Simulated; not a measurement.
# IAl, RPBE: a self-consistent calculation at fixed positions

Program: an electronic-structure code (development build), plane waves with its own PAW datasets. The system is an isolated atom, molecule or cluster in a periodic box.

## Input

Lengths are in Å, energies in eV and positions fractional. Keys for the starting density, mixing and convergence are left out.

```yaml
crystal:
  lattice:
    - [10.539952, 0.0, 0.0]
    - [0.0, 13.342802, 0.0]
    - [0.0, 0.0, 11.803067]
  atoms:
    - { symbol: I, position: [0.445039781, 0.630203768, 0.58477426], spin: 1.0 }
    - { symbol: Al, position: [0.554960219, 0.369796232, 0.41522574], spin: 1.0 }
kpoints:
  mp_grid: { grid: [1, 1, 1], shift: [0.0, 0.0, 0.0] }
magnetization:
  spin_polarized: true
scf:
  occupations: { method: fermi_dirac }
hamiltonian:
  pseudopotentials: { kind: paw }
  xc: rpbe
basis:
  ecutwfc: 420
```

## Result

- Free energy: -8060.0648 eV per cell, -4030.0324 eV per atom (its zero depends on the PAW datasets)
- Energy extrapolated to zero smearing: -8060.0305 eV per cell
- Valence electrons: 20
- k-points at the start of the run: 1
- Spin: collinear, with every site's spin moment under 0.01 μB

Electrons near each atom are the smooth valence density's integral over a sphere (radii in Å: I 1.40, Al 1.40). The spheres may overlap, only waves up to 11 Å⁻¹ are summed, and the values aren't ionic charges.

| Atom | Electrons |
|---|---|
| I 1 | 15.00 |
| Al 2 | 1.41 |

Long-wave Fourier components of the smooth valence density, as its integral over the cell times exp(-iG·r), in electrons:

| h k l | d, Å | Re | Im |
|---|---|---|---|
| 0 1 0 | 13.343 | -13.2 | 10.7 |
| 0 0 1 | 11.803 | -16.4 | 7.35 |
| 1 0 0 | 10.540 | -17.6 | -4.85 |
| 0 1 1 | 8.841 | 4.05 | -13.8 |
| 0 1 -1 | 8.841 | 17.5 | -3.96 |
| 1 1 0 | 8.271 | 16.0 | -6.34 |
| 1 -1 0 | 8.271 | 7.19 | 12.9 |
| 1 0 1 | 7.862 | 17.5 | -2.57 |
| 1 0 -1 | 7.862 | 11.4 | 10.7 |
| 1 1 1 | 6.773 | -9.22 | 11.4 |
| 1 1 -1 | 6.773 | -17.1 | -0.81 |
| 1 -1 1 | 6.773 | -13.9 | -7.95 |
| 1 -1 -1 | 6.773 | 2.06 | -13.5 |
| 0 2 0 | 6.671 | -1.04 | -13.6 |

This state isn't known to be the ground state.
